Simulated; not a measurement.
# Sc2I6, RPBE: a self-consistent calculation at fixed positions

Program: an electronic-structure code (development build), plane waves with its own PAW datasets. The cell is a known structure type with other elements put in, at an estimated volume. It was generated, and needn't be a real material.

## Input

Lengths are in Å, energies in eV and positions fractional. Keys for the starting density, mixing and convergence are left out.

```yaml
crystal:
  lattice:
    - [4.355923, 7.544676, 0.0]
    - [-4.355923, 7.544676, 0.0]
    - [0.0, 0.0, 4.821941]
  atoms:
    - { symbol: Sc, position: [0.3333, 0.3334, 0.25] }
    - { symbol: Sc, position: [0.6666, 0.6667, 0.75] }
    - { symbol: I, position: [0.375, 0.917, 0.25] }
    - { symbol: I, position: [0.083, 0.292, 0.75] }
    - { symbol: I, position: [0.708, 0.375, 0.25] }
    - { symbol: I, position: [0.625, 0.083, 0.75] }
    - { symbol: I, position: [0.917, 0.708, 0.25] }
    - { symbol: I, position: [0.292, 0.625, 0.75] }
kpoints:
  mp_grid: { grid: [3, 3, 4], shift: [0.0, 0.0, 0.0] }
magnetization:
  spin_polarized: false
scf:
  occupations: { method: cold, width: 0.0249 }
  lower_state_search: "off"
hamiltonian:
  pseudopotentials: { kind: paw }
  xc: rpbe
basis:
  ecutwfc: 420
```

## Result

- Free energy: -49419.1565 eV per cell, -6177.3946 eV per atom (its zero depends on the PAW datasets)
- Energy extrapolated to zero smearing: -49419.1565 eV per cell
- Valence electrons: 124
- k-points at the start of the run: 15
- Spin: not polarised

Electrons near each atom are the smooth valence density's integral over a sphere (radii in Å: Sc 1.40, I 1.40). The spheres may overlap, only waves up to 11 Å⁻¹ are summed, and the values aren't ionic charges.

| Atom | Electrons |
|---|---|
| Sc 1 | 9.04 |
| Sc 2 | 9.04 |
| I 3 | 15.04 |
| I 4 | 15.04 |
| I 5 | 15.04 |
| I 6 | 15.04 |
| I 7 | 15.04 |
| I 8 | 15.04 |

Long-wave Fourier components of the smooth valence density, as the integral over the cell of the density times exp(-iG·r), in electrons:

| h k l | d, Å | Re | Im |
|---|---|---|---|
| 0 1 0 | 7.545 | -12.7 | 0.00 |
| 1 0 0 | 7.545 | -12.7 | 0.00 |
| 1 1 0 | 7.545 | -12.7 | 0.00 |
| 1 -1 0 | 4.356 | -15.6 | 0.01 |
| 1 2 0 | 4.356 | -15.6 | 0.00 |
| 2 1 0 | 4.356 | -15.6 | 0.01 |
| 0 1 1 | 4.063 | 5.93 | 0.00 |
| 0 1 -1 | 4.063 | -5.93 | 0.00 |
| 1 0 1 | 4.063 | 5.93 | 0.00 |
| 1 0 -1 | 4.063 | -5.93 | 0.00 |
| 1 1 1 | 4.063 | -5.93 | 0.00 |
| 1 1 -1 | 4.063 | 5.93 | 0.00 |
| 0 2 0 | 3.772 | -15.7 | 0.00 |
| 2 0 0 | 3.772 | -15.7 | 0.00 |

This state isn't known to be the ground state.
